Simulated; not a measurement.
# F2O6As2, PBE: a self-consistent calculation at fixed positions

Program: an electronic-structure code (development build), plane waves with its own PAW datasets. The cell is a known structure type with other elements put in, then strained and with its atoms displaced. It was generated, and needn't be a real material.

## Input

Lengths are in Å, energies in eV and positions fractional. Keys for the starting density, mixing and convergence are left out.

```yaml
crystal:
  lattice:
    - [2.910328, 0.003969, -0.018407]
    - [1.44873, -4.702556, -0.010996]
    - [0.045307, -0.002721, -7.138332]
  atoms:
    - { symbol: F, position: [0.544617, 0.041816, 0.985256] }
    - { symbol: F, position: [0.530084, 0.994923, 0.471356] }
    - { symbol: O, position: [0.109624, 0.717888, 0.961889] }
    - { symbol: O, position: [0.792147, 0.284749, 0.464796] }
    - { symbol: O, position: [0.842545, 0.30772, 0.045005] }
    - { symbol: O, position: [0.141913, 0.709671, 0.542809] }
    - { symbol: As, position: [0.804907, 0.465254, 0.76205] }
    - { symbol: As, position: [0.183571, 0.510643, 0.245829] }
    - { symbol: O, position: [0.405425, 0.102503, 0.744593] }
    - { symbol: O, position: [0.490161, 0.878936, 0.266695] }
kpoints:
  mp_grid: { grid: [6, 4, 3], shift: [0.5, 0.5, 0.5] }
magnetization:
  spin_polarized: false
scf:
  occupations: { method: fermi_dirac }
  lower_state_search: "off"
hamiltonian:
  pseudopotentials: { kind: paw }
  xc: pbe
basis:
  ecutwfc: 420
```

## Result

- Free energy: -14705.7880 eV per cell, -1470.5788 eV per atom (its zero depends on the PAW datasets)
- Energy extrapolated to zero smearing: -14705.6465 eV per cell
- Valence electrons: 80
- k-points at the start of the run: 36
- Spin: not polarised

Electrons near each atom are the smooth valence density's integral over a sphere (radii in Å: F 0.96, O 0.95, As 1.40). The spheres may overlap, only waves up to 11 Å⁻¹ are summed, and the values aren't ionic charges.

| Atom | Electrons |
|---|---|
| F 1 | 6.49 |
| F 2 | 6.53 |
| O 3 | 5.38 |
| O 4 | 5.36 |
| O 5 | 5.45 |
| O 6 | 5.35 |
| As 7 | 13.72 |
| As 8 | 13.70 |
| O 9 | 5.36 |
| O 10 | 5.41 |

Long-wave Fourier components of the smooth valence density, as its integral over the cell times exp(-iG·r), in electrons:

| h k l | d, Å | Re | Im |
|---|---|---|---|
| 0 0 1 | 7.138 | 0.65 | -0.52 |
| 0 1 0 | 4.705 | -9.32 | -2.54 |
| 0 1 1 | 3.929 | 2.78 | -1.44 |
| 0 1 -1 | 3.927 | -6.97 | -2.08 |
| 0 0 2 | 3.569 | -3.34 | 3.93 |
| 0 1 2 | 2.844 | 17.8 | 2.75 |
| 0 1 -2 | 2.842 | 18.6 | -2.58 |
| 1 0 0 | 2.782 | -1.09 | 1.57 |
| 1 1 0 | 2.778 | -9.95 | 1.76 |
| 1 0 1 | 2.603 | -9.00 | 1.89 |
| 1 1 1 | 2.600 | 10.3 | 1.46 |
| 1 0 -1 | 2.582 | 13.8 | 0.04 |
| 1 1 -1 | 2.578 | -12.0 | -0.24 |
| 0 0 3 | 2.379 | -0.76 | -1.00 |

This state isn't known to be the ground state.
